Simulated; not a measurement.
# Pt10Ti6, r2SCAN +U: a self-consistent calculation at fixed positions

Program: an electronic-structure code (development build), plane waves with its own PAW datasets. The cell is a slab in vacuum. It was generated, and needn't be a real material.

## Input

Lengths are in Å, energies in eV and positions fractional. Keys for the starting density, mixing and convergence are left out.

```yaml
crystal:
  lattice:
    - [7.382266, 0.0, 0.0]
    - [1.029939, 7.412817, 0.0]
    - [0.0, 0.0, 15.641993]
  atoms:
    - { symbol: Pt, position: [0.411515, 0.068759, 0.074785] }
    - { symbol: Pt, position: [0.931025, 0.590552, 0.072227] }
    - { symbol: Pt, position: [0.268142, 0.236005, 0.215753] }
    - { symbol: Pt, position: [0.757776, 0.713305, 0.216959] }
    - { symbol: Pt, position: [0.869202, 0.330076, 0.20989] }
    - { symbol: Pt, position: [0.812841, 0.976042, 0.077857] }
    - { symbol: Pt, position: [0.355294, 0.831703, 0.219287] }
    - { symbol: Pt, position: [0.328299, 0.452601, 0.071401] }
    - { symbol: Ti, position: [0.168965, 0.826564, 0.069075] }
    - { symbol: Ti, position: [0.503647, 0.481225, 0.212851] }
    - { symbol: Pt, position: [0.671328, 0.325933, 0.07567] }
    - { symbol: Pt, position: [0.011576, 0.976677, 0.210526] }
    - { symbol: Ti, position: [0.042365, 0.233989, 0.085916] }
    - { symbol: Ti, position: [0.62023, 0.064813, 0.199714] }
    - { symbol: Ti, position: [0.586975, 0.697035, 0.061389] }
    - { symbol: Ti, position: [0.111366, 0.599783, 0.229184] }
kpoints:
  mp_grid: { grid: [3, 3, 1], shift: [0.0, 0.0, 0.0] }
magnetization:
  spin_polarized: false
scf:
  occupations: { method: fermi_dirac }
  lower_state_search: "off"
hamiltonian:
  pseudopotentials: { kind: paw }
  xc: r2scan
  hubbard:
    projectors: all-electron-ortho-atomic
    sites: [{ species: Ti, l: d, u_eff: 5.63 }]
basis:
  ecutwfc: 500
```

## Result

- Free energy: -140366.8635 eV per cell, -8772.9290 eV per atom (its zero depends on the PAW datasets)
- Energy extrapolated to zero smearing: -140366.7330 eV per cell
- Valence electrons: 252
- k-points at the start of the run: 5
- Spin: not polarised

Electrons near each atom are the smooth valence density's integral over a sphere (radii in Å: Pt 1.40, Ti 1.40). The spheres may overlap, only waves up to 11 Å⁻¹ are summed, and the values aren't ionic charges.

| Atom | Electrons |
|---|---|
| Pt 1 | 17.10 |
| Pt 2 | 17.10 |
| Pt 3 | 17.08 |
| Pt 4 | 17.07 |
| Pt 5 | 17.19 |
| Pt 6 | 17.22 |
| Pt 7 | 17.08 |
| Pt 8 | 17.09 |
| Ti 9 | 10.70 |
| Ti 10 | 10.79 |
| Pt 11 | 17.21 |
| Pt 12 | 17.17 |
| Ti 13 | 10.95 |
| Ti 14 | 10.94 |
| Ti 15 | 10.66 |
| Ti 16 | 10.66 |

Eigenvalues of the Hubbard occupation matrices (for one spin):

- Ti 9 3d: 0.07 0.09 0.12 0.14 0.80
- Ti 10 3d: 0.08 0.10 0.14 0.16 0.76
- Ti 13 3d: 0.08 0.12 0.14 0.18 0.73
- Ti 14 3d: 0.08 0.12 0.14 0.18 0.74
- Ti 15 3d: 0.06 0.07 0.11 0.13 0.86
- Ti 16 3d: 0.06 0.07 0.12 0.13 0.85

Long-wave Fourier components of the smooth valence density, as its integral over the cell times exp(-iG·r), in electrons:

| h k l | d, Å | Re | Im |
|---|---|---|---|
| 0 0 1 | 15.642 | 138 | -175 |
| 0 0 2 | 7.821 | -34.6 | -142 |
| 0 1 0 | 7.413 | 1.25 | -3.36 |
| 1 0 0 | 7.312 | 4.19 | 5.45 |
| 0 1 1 | 6.699 | -2.38 | -9.19 |
| 0 1 -1 | 6.699 | 0.29 | -2.15 |
| 1 0 1 | 6.624 | -0.05 | 1.11 |
| 1 0 -1 | 6.624 | -2.94 | 13.7 |
| 1 1 0 | 5.606 | -3.27 | 0.90 |
| 0 1 2 | 5.380 | -14.7 | -7.11 |
| 0 1 -2 | 5.380 | 2.61 | -1.38 |
| 1 0 2 | 5.341 | -0.72 | 4.59 |
| 1 0 -2 | 5.341 | -16.4 | 7.60 |
| 1 1 1 | 5.277 | -6.74 | 9.87 |

This state isn't known to be the ground state.
